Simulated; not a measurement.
# RhV, a composed functional: a self-consistent calculation at fixed positions

Program: an electronic-structure code (development build), plane waves with its own PAW datasets. The cell is a known structure type with other elements put in, at an estimated volume. It was generated, and needn't be a real material.

## Input

Lengths are in Å, energies in eV and positions fractional. Keys for the starting density, mixing and convergence are left out.

```yaml
crystal:
  lattice:
    - [2.866202, 0.0, 0.0]
    - [0.0, 2.866202, 0.0]
    - [0.0, 0.0, 2.866202]
  atoms:
    - { symbol: Rh, position: [0.0, 0.0, 0.0] }
    - { symbol: V, position: [0.5, 0.5, 0.5] }
kpoints:
  mp_grid: { grid: [6, 6, 6], shift: [0.0, 0.0, 0.0] }
magnetization:
  spin_polarized: false
scf:
  occupations: { method: fermi_dirac }
  lower_state_search: "off"
hamiltonian:
  pseudopotentials: { kind: paw }
  xc: { exchange: { b88: 0.2, rpbe: 0.8 }, correlation: pbe }
basis:
  ecutwfc: 420
```

## Result

- Free energy: -9329.0694 eV per cell, -4664.5347 eV per atom (its zero depends on the PAW datasets)
- Energy extrapolated to zero smearing: -9329.0092 eV per cell
- Valence electrons: 30
- k-points at the start of the run: 20
- Spin: not polarised

Electrons near each atom are the smooth valence density's integral over a sphere (radii in Å: Rh 1.40, V 1.40). The spheres may overlap, only waves up to 11 Å⁻¹ are summed, and the values aren't ionic charges.

| Atom | Electrons |
|---|---|
| Rh 1 | 16.94 |
| V 2 | 13.02 |

Long-wave Fourier components of the smooth valence density, as the integral over the cell of the density times exp(-iG·r), in electrons:

| h k l | d, Å | Re | Im |
|---|---|---|---|
| 0 0 1 | 2.866 | 2.21 | 0.00 |
| 0 1 0 | 2.866 | 2.21 | 0.00 |
| 1 0 0 | 2.866 | 2.21 | 0.00 |
| 0 1 1 | 2.027 | 12.5 | 0.00 |
| 0 1 -1 | 2.027 | 12.5 | 0.00 |
| 1 0 1 | 2.027 | 12.5 | 0.00 |
| 1 0 -1 | 2.027 | 12.5 | 0.00 |
| 1 1 0 | 2.027 | 12.5 | 0.00 |
| 1 -1 0 | 2.027 | 12.5 | 0.00 |
| 1 1 1 | 1.655 | 0.29 | 0.00 |
| 1 1 -1 | 1.655 | 0.29 | 0.00 |
| 1 -1 1 | 1.655 | 0.29 | 0.00 |
| 1 -1 -1 | 1.655 | 0.29 | 0.00 |
| 0 0 2 | 1.433 | 6.76 | 0.00 |

This state isn't known to be the ground state.
